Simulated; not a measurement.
# HoGeS4Li2, r2SCAN: a self-consistent calculation at fixed positions

Program: an electronic-structure code (development build), plane waves with its own PAW datasets. The cell is a known structure type with other elements put in, at an estimated volume. It was generated, and needn't be a real material.

## Input

Lengths are in Å, energies in eV and positions fractional. Keys for the starting density, mixing and convergence are left out.

```yaml
crystal:
  lattice:
    - [-3.252492, 3.252492, 3.824649]
    - [3.252492, -3.252492, 3.824649]
    - [3.252492, 3.252492, -3.824649]
  atoms:
    - { symbol: Ho, position: [0.0, 0.0, 0.0] }
    - { symbol: Ge, position: [0.5, 0.5, 0.0] }
    - { symbol: S, position: [0.46722, 0.46722, 0.60724] }
    - { symbol: S, position: [0.53278, 0.14002, 0.0] }
    - { symbol: S, position: [0.85998, 0.85998, 0.39276] }
    - { symbol: S, position: [0.14002, 0.53278, 0.0] }
    - { symbol: Li, position: [0.75, 0.25, 0.5] }
    - { symbol: Li, position: [0.25, 0.75, 0.5] }
kpoints:
  mp_grid: { grid: [4, 4, 4], shift: [0.0, 0.0, 0.0] }
magnetization:
  spin_polarized: false
scf:
  occupations: { method: fermi_dirac }
  lower_state_search: standard
hamiltonian:
  pseudopotentials: { kind: paw }
  xc: r2scan
basis:
  ecutwfc: 500
```

## Result

- Free energy: -19675.2577 eV per cell, -2459.4072 eV per atom (its zero depends on the PAW datasets)
- Energy extrapolated to zero smearing: -19675.0496 eV per cell
- Valence electrons: 65
- k-points at the start of the run: 36 (the crystal's symmetry wasn't imposed)
- Spin: not polarised

Electrons near each atom are the smooth valence density's integral over a sphere (radii in Å: Ho 1.40, Ge 1.40, S 1.32, Li 1.40). The spheres may overlap, only waves up to 11 Å⁻¹ are summed, and the values aren't ionic charges.

| Atom | Electrons |
|---|---|
| Ho 1 | 18.80 |
| Ge 2 | 13.48 |
| S 3 | 5.45 |
| S 4 | 5.45 |
| S 5 | 5.45 |
| S 6 | 5.45 |
| Li 7 | 2.88 |
| Li 8 | 2.88 |

Long-wave Fourier components of the smooth valence density, as its integral over the cell times exp(-iG·r), in electrons:

| h k l | d, Å | Re | Im |
|---|---|---|---|
| 0 1 0 | 4.955 | 2.41 | 0.00 |
| 0 1 -1 | 4.955 | 2.41 | 0.00 |
| 1 0 0 | 4.955 | 2.41 | 0.00 |
| 1 0 -1 | 4.955 | 2.41 | 0.00 |
| 0 0 1 | 4.600 | 25.7 | 0.00 |
| 1 -1 0 | 4.600 | 25.7 | 0.00 |
| 1 1 -1 | 3.825 | 15.2 | 0.00 |
| 1 -1 -1 | 3.252 | 18.6 | 0.00 |
| 1 -1 1 | 3.252 | 18.6 | 0.00 |
| 0 2 -1 | 2.941 | 26.1 | -8.19 |
| 1 1 0 | 2.941 | 26.1 | 8.19 |
| 1 1 -2 | 2.941 | 26.1 | 8.19 |
| 2 0 -1 | 2.941 | 26.1 | -8.19 |
| 1 -2 0 | 2.719 | 4.91 | -4.56 |

This state isn't known to be the ground state.
